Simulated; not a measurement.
# Sc2Ge2Au2, PBE: a self-consistent calculation at fixed positions

Program: an electronic-structure code (development build), plane waves with its own PAW datasets. The cell is strained, with displaced atoms. It was generated, and needn't be a real material.

## Input

Lengths are in Å, energies in eV and positions fractional. Keys for the starting density, mixing and convergence are left out.

```yaml
crystal:
  lattice:
    - [2.180059, 3.641596, -0.041019]
    - [-2.091305, 3.590353, -0.060501]
    - [0.030958, -0.093136, 6.506973]
  atoms:
    - { symbol: Sc, position: [0.01304, 0.992237, 0.989152] }
    - { symbol: Sc, position: [0.027347, 0.02314, 0.487634] }
    - { symbol: Ge, position: [0.322018, 0.335456, 0.284047] }
    - { symbol: Ge, position: [0.679079, 0.631724, 0.781224] }
    - { symbol: Au, position: [0.301662, 0.411578, 0.691364] }
    - { symbol: Au, position: [0.677927, 0.682923, 0.193085] }
kpoints:
  mp_grid: { grid: [5, 5, 3], shift: [0.5, 0.5, 0.0] }
magnetization:
  spin_polarized: false
scf:
  occupations: { method: fermi_dirac }
  lower_state_search: "off"
hamiltonian:
  pseudopotentials: { kind: paw }
  xc: pbe
basis:
  ecutwfc: 420
```

## Result

- Free energy: -39163.0677 eV per cell, -6527.1780 eV per atom (its zero depends on the PAW datasets)
- Energy extrapolated to zero smearing: -39163.0479 eV per cell
- Valence electrons: 88
- k-points at the start of the run: 38
- Spin: not polarised

Electrons near each atom are the smooth valence density's integral over a sphere (radii in Å: Sc 1.40, Ge 1.40, Au 1.40). The spheres may overlap, only waves up to 11 Å⁻¹ are summed, and the values aren't ionic charges.

| Atom | Electrons |
|---|---|
| Sc 1 | 9.71 |
| Sc 2 | 9.76 |
| Ge 3 | 13.42 |
| Ge 4 | 13.55 |
| Au 5 | 18.32 |
| Au 6 | 18.25 |

Long-wave Fourier components of the smooth valence density, as the integral over the cell of the density times exp(-iG·r), in electrons:

| h k l | d, Å | Re | Im |
|---|---|---|---|
| 0 0 1 | 6.505 | -0.39 | -0.11 |
| 1 0 0 | 3.717 | -4.98 | -2.53 |
| 0 1 0 | 3.638 | -15.1 | 3.23 |
| 1 1 0 | 3.614 | -7.33 | -0.74 |
| 0 0 2 | 3.252 | -23.9 | -6.52 |
| 1 0 -1 | 3.236 | -3.94 | 11.1 |
| 1 0 1 | 3.219 | 3.27 | 13.9 |
| 0 1 -1 | 3.206 | 1.01 | 17.7 |
| 1 1 -1 | 3.198 | 1.92 | -15.9 |
| 0 1 1 | 3.145 | 2.55 | 4.07 |
| 1 1 1 | 3.122 | -3.67 | -2.85 |
| 1 0 -2 | 2.455 | 22.3 | -4.47 |
| 1 1 -2 | 2.453 | 21.6 | -5.97 |
| 0 1 -2 | 2.453 | 25.3 | -7.83 |

This state isn't known to be the ground state.
